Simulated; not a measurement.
# Ti2O4, PBE with spin-orbit coupling: a self-consistent calculation at fixed positions

Program: an electronic-structure code (development build), plane waves with its own PAW datasets. The cell is strained, with displaced atoms. It was generated, and needn't be a real material.

## Input

Lengths are in Å, energies in eV and positions fractional. Keys for the starting density, mixing and convergence are left out.

```yaml
crystal:
  lattice:
    - [-1.91526399, 1.91456891, 4.87254541]
    - [1.95884644, -1.96094919, 4.90830347]
    - [1.93525206, 1.98093726, -4.89098048]
  atoms:
    - { symbol: Ti, position: [0.9983836, 0.00521474, 0.00357229], spin: 1, spin_axis: [0.34431, 0.35244, -0.87019] }
    - { symbol: Ti, position: [0.74635697, 0.24287428, 0.49063413], spin: 1, spin_axis: [0.34431, 0.35244, -0.87019] }
    - { symbol: O, position: [0.16890181, 0.16478386, 0.98599542] }
    - { symbol: O, position: [0.92912768, 0.43681439, 0.51256109] }
    - { symbol: O, position: [0.57896708, 0.08640106, 0.51864916] }
    - { symbol: O, position: [0.79709625, 0.81445176, 0.96164105] }
kpoints:
  mp_grid: { grid: [5, 5, 6], shift: [0.0, 0.5, 0.0] }
magnetization:
  noncollinear: true
  spin_orbit: true
scf:
  occupations: { method: fermi_dirac }
hamiltonian:
  pseudopotentials: { kind: paw_fr }
  xc: pbe
basis:
  ecutwfc: 420
```

## Result

- Free energy: -7273.6533 eV per cell, -1212.2755 eV per atom (its zero depends on the PAW datasets)
- Energy extrapolated to zero smearing: -7273.6532 eV per cell
- Valence electrons: 48
- k-points at the start of the run: 150
- Spin: spinor wavefunctions, with every site's spin moment under 0.01 μB

Electrons near each atom are the smooth valence density's integral over a sphere (radii in Å: Ti 1.40, O 0.95). The spheres may overlap, only waves up to 11 Å⁻¹ are summed, and the values aren't ionic charges.

| Atom | Electrons |
|---|---|
| Ti 1 | 12.62 |
| Ti 2 | 12.44 |
| O 3 | 5.85 |
| O 4 | 5.82 |
| O 5 | 5.83 |
| O 6 | 5.83 |

Long-wave Fourier components of the smooth valence density, as its integral over the cell times exp(-iG·r), in electrons:

| h k l | d, Å | Re | Im |
|---|---|---|---|
| 1 1 -1 | 4.890 | 0.26 | -0.13 |
| 0 1 -1 | 3.631 | 13.3 | 11.9 |
| 0 1 0 | 3.629 | 12.7 | -12.6 |
| 1 0 0 | 3.607 | 11.9 | 13.1 |
| 1 0 -1 | 3.607 | 12.7 | -12.4 |
| 0 0 1 | 2.768 | -0.08 | 1.69 |
| 1 -1 0 | 2.740 | -0.02 | 0.39 |
| 1 2 -2 | 2.512 | -1.97 | 2.29 |
| 1 2 -1 | 2.511 | -2.58 | -2.42 |
| 2 1 -2 | 2.489 | -0.98 | -1.03 |
| 2 1 -1 | 2.488 | -1.15 | 0.84 |
| 2 2 -2 | 2.445 | 7.28 | 0.07 |
| 1 1 -2 | 2.409 | 3.32 | -0.01 |
| 1 1 0 | 2.409 | 2.64 | -0.13 |

This state isn't known to be the ground state.
